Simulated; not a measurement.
# Bi2Mg2Zr, PBE: a self-consistent calculation at fixed positions

Program: an electronic-structure code (development build), plane waves with its own PAW datasets. The cell is a known structure type with other elements put in, then strained and with its atoms displaced. It was generated, and needn't be a real material.

## Input

Lengths are in Å, energies in eV and positions fractional. Keys for the starting density, mixing and convergence are left out.

```yaml
crystal:
  lattice:
    - [2.277039, 3.917911, 0.041518]
    - [-2.240679, 3.896919, 0.073045]
    - [-0.053323, 0.111872, 7.839655]
  atoms:
    - { symbol: Bi, position: [0.380013, 0.300108, 0.267102] }
    - { symbol: Bi, position: [0.602314, 0.701947, 0.747999] }
    - { symbol: Mg, position: [0.356961, 0.338516, 0.647642] }
    - { symbol: Mg, position: [0.623594, 0.690401, 0.363563] }
    - { symbol: Zr, position: [0.015955, 0.936172, 0.99899] }
kpoints:
  mp_grid: { grid: [5, 5, 3], shift: [0.0, 0.0, 0.0] }
magnetization:
  spin_polarized: false
scf:
  occupations: { method: methfessel_paxton, width: 0.054 }
  lower_state_search: "off"
hamiltonian:
  pseudopotentials: { kind: paw }
  xc: pbe
basis:
  ecutwfc: 420
```

## Result

- Free energy: -32823.2941 eV per cell, -6564.6588 eV per atom (its zero depends on the PAW datasets)
- Energy extrapolated to zero smearing: -32823.2940 eV per cell
- Valence electrons: 62
- k-points at the start of the run: 38
- Spin: not polarised

Electrons near each atom are the smooth valence density's integral over a sphere (radii in Å: Bi 1.40, Mg 1.40, Zr 1.40). The spheres may overlap, only waves up to 11 Å⁻¹ are summed, and the values aren't ionic charges.

| Atom | Electrons |
|---|---|
| Bi 1 | 13.12 |
| Bi 2 | 13.13 |
| Mg 3 | 9.09 |
| Mg 4 | 9.11 |
| Zr 5 | 9.78 |

Long-wave Fourier components of the smooth valence density, as its integral over the cell times exp(-iG·r), in electrons:

| h k l | d, Å | Re | Im |
|---|---|---|---|
| 0 0 1 | 7.837 | -2.67 | 0.55 |
| 1 0 0 | 3.927 | -18.5 | -2.28 |
| 0 0 2 | 3.918 | -15.8 | 2.26 |
| 1 1 0 | 3.906 | -6.13 | 2.04 |
| 0 1 0 | 3.894 | -6.17 | 3.63 |
| 1 1 1 | 3.537 | 16.7 | 2.66 |
| 0 1 1 | 3.525 | 3.64 | 1.86 |
| 1 0 1 | 3.514 | 10.9 | -0.37 |
| 1 0 -1 | 3.507 | 17.1 | 0.31 |
| 1 1 -1 | 3.456 | 4.39 | 0.48 |
| 0 1 -1 | 3.451 | 17.6 | 3.72 |
| 1 1 2 | 2.807 | 22.4 | 0.11 |
| 0 1 2 | 2.800 | 0.44 | 3.27 |
| 1 0 2 | 2.777 | 9.52 | -0.87 |

This state isn't known to be the ground state.
